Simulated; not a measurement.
# NaCa7F16, r2SCAN: a self-consistent calculation at fixed positions

Program: an electronic-structure code (development build), plane waves with its own PAW datasets. The cell is a crystal's, with a point defect. It was generated, and needn't be a real material.

## Input

Lengths are in Å, energies in eV and positions fractional. Keys for the starting density, mixing and convergence are left out.

```yaml
crystal:
  lattice:
    - [0.0, 5.41787701, 5.41787701]
    - [5.41787701, 0.0, 5.41787701]
    - [5.41787701, 5.41787701, 0.0]
  atoms:
    - { symbol: Na, position: [0.0, 0.0, 0.0] }
    - { symbol: Ca, position: [0.0, 0.0, 0.5] }
    - { symbol: Ca, position: [0.0, 0.5, 0.0] }
    - { symbol: Ca, position: [0.0, 0.5, 0.5] }
    - { symbol: Ca, position: [0.5, 0.0, 0.0] }
    - { symbol: Ca, position: [0.5, 0.0, 0.5] }
    - { symbol: Ca, position: [0.5, 0.5, 0.0] }
    - { symbol: Ca, position: [0.5, 0.5, 0.5] }
    - { symbol: F, position: [0.130477506, 0.130477506, 0.130477506], spin: 0.125 }
    - { symbol: F, position: [0.130477506, 0.130477506, 0.608567481], spin: 0.125 }
    - { symbol: F, position: [0.130477506, 0.608567481, 0.130477506], spin: 0.125 }
    - { symbol: F, position: [0.125, 0.625, 0.625] }
    - { symbol: F, position: [0.608567481, 0.130477506, 0.130477506], spin: 0.125 }
    - { symbol: F, position: [0.625, 0.125, 0.625] }
    - { symbol: F, position: [0.625, 0.625, 0.125] }
    - { symbol: F, position: [0.625, 0.625, 0.625] }
    - { symbol: F, position: [0.375, 0.375, 0.375] }
    - { symbol: F, position: [0.375, 0.375, 0.875] }
    - { symbol: F, position: [0.375, 0.875, 0.375] }
    - { symbol: F, position: [0.391432519, 0.869522494, 0.869522494], spin: 0.125 }
    - { symbol: F, position: [0.875, 0.375, 0.375] }
    - { symbol: F, position: [0.869522494, 0.391432519, 0.869522494], spin: 0.125 }
    - { symbol: F, position: [0.869522494, 0.869522494, 0.391432519], spin: 0.125 }
    - { symbol: F, position: [0.869522494, 0.869522494, 0.869522494], spin: 0.125 }
kpoints:
  mp_grid: { grid: [3, 3, 3], shift: [0.0, 0.0, 0.0] }
magnetization:
  spin_polarized: true
scf:
  occupations: { method: fermi_dirac }
hamiltonian:
  pseudopotentials: { kind: paw }
  xc: r2scan
basis:
  ecutwfc: 500
```

## Result

- Free energy: -27244.4362 eV per cell, -1135.1848 eV per atom (its zero depends on the PAW datasets)
- Energy extrapolated to zero smearing: -27244.2582 eV per cell
- Valence electrons: 191
- k-points at the start of the run: 4
- Spin: collinear, with every site's spin moment under 0.01 μB

Electrons near each atom are the smooth valence density's integral over a sphere (radii in Å: Na 1.40, Ca 1.40, F 0.96). The spheres may overlap, only waves up to 11 Å⁻¹ are summed, and the values aren't ionic charges.

| Atom | Electrons |
|---|---|
| Na 1 | 8.29 |
| Ca 2 | 8.55 |
| Ca 3 | 8.55 |
| Ca 4 | 8.55 |
| Ca 5 | 8.55 |
| Ca 6 | 8.55 |
| Ca 7 | 8.55 |
| Ca 8 | 8.53 |
| F 9 | 6.74 |
| F 10 | 6.74 |
| F 11 | 6.74 |
| F 12 | 6.76 |
| F 13 | 6.74 |
| F 14 | 6.76 |
| F 15 | 6.76 |
| F 16 | 6.76 |
| F 17 | 6.76 |
| F 18 | 6.76 |
| F 19 | 6.76 |
| F 20 | 6.74 |
| F 21 | 6.76 |
| F 22 | 6.74 |
| F 23 | 6.74 |
| F 24 | 6.74 |

Long-wave Fourier components of the smooth valence density, as its integral over the cell times exp(-iG·r), in electrons:

| h k l | d, Å | Re | Im |
|---|---|---|---|
| 0 0 1 | 6.256 | -2.06 | 0.00 |
| 0 1 0 | 6.256 | -2.06 | 0.00 |
| 1 0 0 | 6.256 | -2.06 | 0.00 |
| 1 1 1 | 6.256 | -2.06 | 0.00 |
| 0 1 1 | 5.418 | -3.64 | 0.00 |
| 1 0 1 | 5.418 | -3.64 | 0.00 |
| 1 1 0 | 5.418 | -3.64 | 0.00 |
| 1 2 1 | 3.831 | 0.84 | 0.00 |
| 2 1 1 | 3.831 | 0.84 | 0.00 |
| 0 1 -1 | 3.831 | 0.84 | 0.00 |
| 1 0 -1 | 3.831 | 0.84 | 0.00 |
| 1 1 2 | 3.831 | 0.84 | 0.00 |
| 1 -1 0 | 3.831 | 0.84 | 0.00 |
| 0 1 2 | 3.267 | 0.52 | 0.00 |

This state isn't known to be the ground state.
